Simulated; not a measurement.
# Cu4S6Ge2, PBEsol: a self-consistent calculation at fixed positions

Program: an electronic-structure code (development build), plane waves with its own PAW datasets. The cell is a known structure type with other elements put in, at an estimated volume. It was generated, and needn't be a real material. It carries a charge of -1 e.

## Input

Lengths are in Å, energies in eV and positions fractional. Keys for the starting density, mixing and convergence are left out.

```yaml
crystal:
  lattice:
    - [5.624003, 3.376501, 0.0]
    - [5.624003, -3.376501, 0.0]
    - [0.0, 0.0, -6.051849]
  atoms:
    - { symbol: Cu, position: [0.998, 0.306, 0.027] }
    - { symbol: Cu, position: [0.002, 0.694, 0.527] }
    - { symbol: Cu, position: [0.694, 0.002, 0.027] }
    - { symbol: Cu, position: [0.306, 0.998, 0.527] }
    - { symbol: S, position: [0.319, 0.681, 0.689] }
    - { symbol: S, position: [0.681, 0.319, 0.189] }
    - { symbol: S, position: [0.948, 0.336, 0.596] }
    - { symbol: S, position: [0.052, 0.664, 0.096] }
    - { symbol: S, position: [0.664, 0.052, 0.596] }
    - { symbol: S, position: [0.336, 0.948, 0.096] }
    - { symbol: Ge, position: [0.405, 0.595, 0.048] }
    - { symbol: Ge, position: [0.595, 0.405, 0.548] }
kpoints:
  mp_grid: { grid: [3, 3, 3], shift: [0.5, 0.5, 0.0] }
magnetization:
  spin_polarized: false
scf:
  occupations: { method: fermi_dirac }
  lower_state_search: "off"
hamiltonian:
  pseudopotentials: { kind: paw }
  xc: pbesol
total_charge: -1
basis:
  ecutwfc: 420
```

## Result

- Free energy: -40162.0606 eV per cell, -3346.8384 eV per atom (its zero depends on the PAW datasets)
- Energy extrapolated to zero smearing: -40161.9884 eV per cell
- Valence electrons: 141
- k-points at the start of the run: 8
- Spin: not polarised

Electrons near each atom are the smooth valence density's integral over a sphere (radii in Å: Cu 1.40, S 1.32, Ge 1.40). The spheres may overlap, only waves up to 11 Å⁻¹ are summed, and the values aren't ionic charges.

| Atom | Electrons |
|---|---|
| Cu 1 | 18.43 |
| Cu 2 | 18.43 |
| Cu 3 | 18.43 |
| Cu 4 | 18.43 |
| S 5 | 5.77 |
| S 6 | 5.77 |
| S 7 | 5.44 |
| S 8 | 5.44 |
| S 9 | 5.44 |
| S 10 | 5.44 |
| Ge 11 | 13.79 |
| Ge 12 | 13.79 |

Long-wave Fourier components of the smooth valence density, as the integral over the cell of the density times exp(-iG·r), in electrons:

| h k l | d, Å | Re | Im |
|---|---|---|---|
| 0 1 0 | 5.790 | 2.82 | 0.00 |
| 1 0 0 | 5.790 | 2.82 | 0.00 |
| 1 1 0 | 5.624 | 6.60 | 0.00 |
| 0 1 1 | 4.184 | -2.78 | -13.7 |
| 0 1 -1 | 4.184 | 2.78 | -13.7 |
| 1 0 1 | 4.184 | 2.78 | 13.7 |
| 1 0 -1 | 4.184 | -2.78 | 13.7 |
| 1 -1 0 | 3.377 | -28.0 | 0.00 |
| 1 2 0 | 3.278 | -55.7 | 0.00 |
| 2 1 0 | 3.278 | -55.7 | 0.00 |
| 0 0 2 | 3.026 | 71.0 | -43.9 |
| 1 -1 1 | 2.949 | 7.02 | 63.3 |
| 1 -1 -1 | 2.949 | -7.02 | 63.3 |
| 0 2 0 | 2.895 | 12.3 | 0.00 |

This state isn't known to be the ground state.
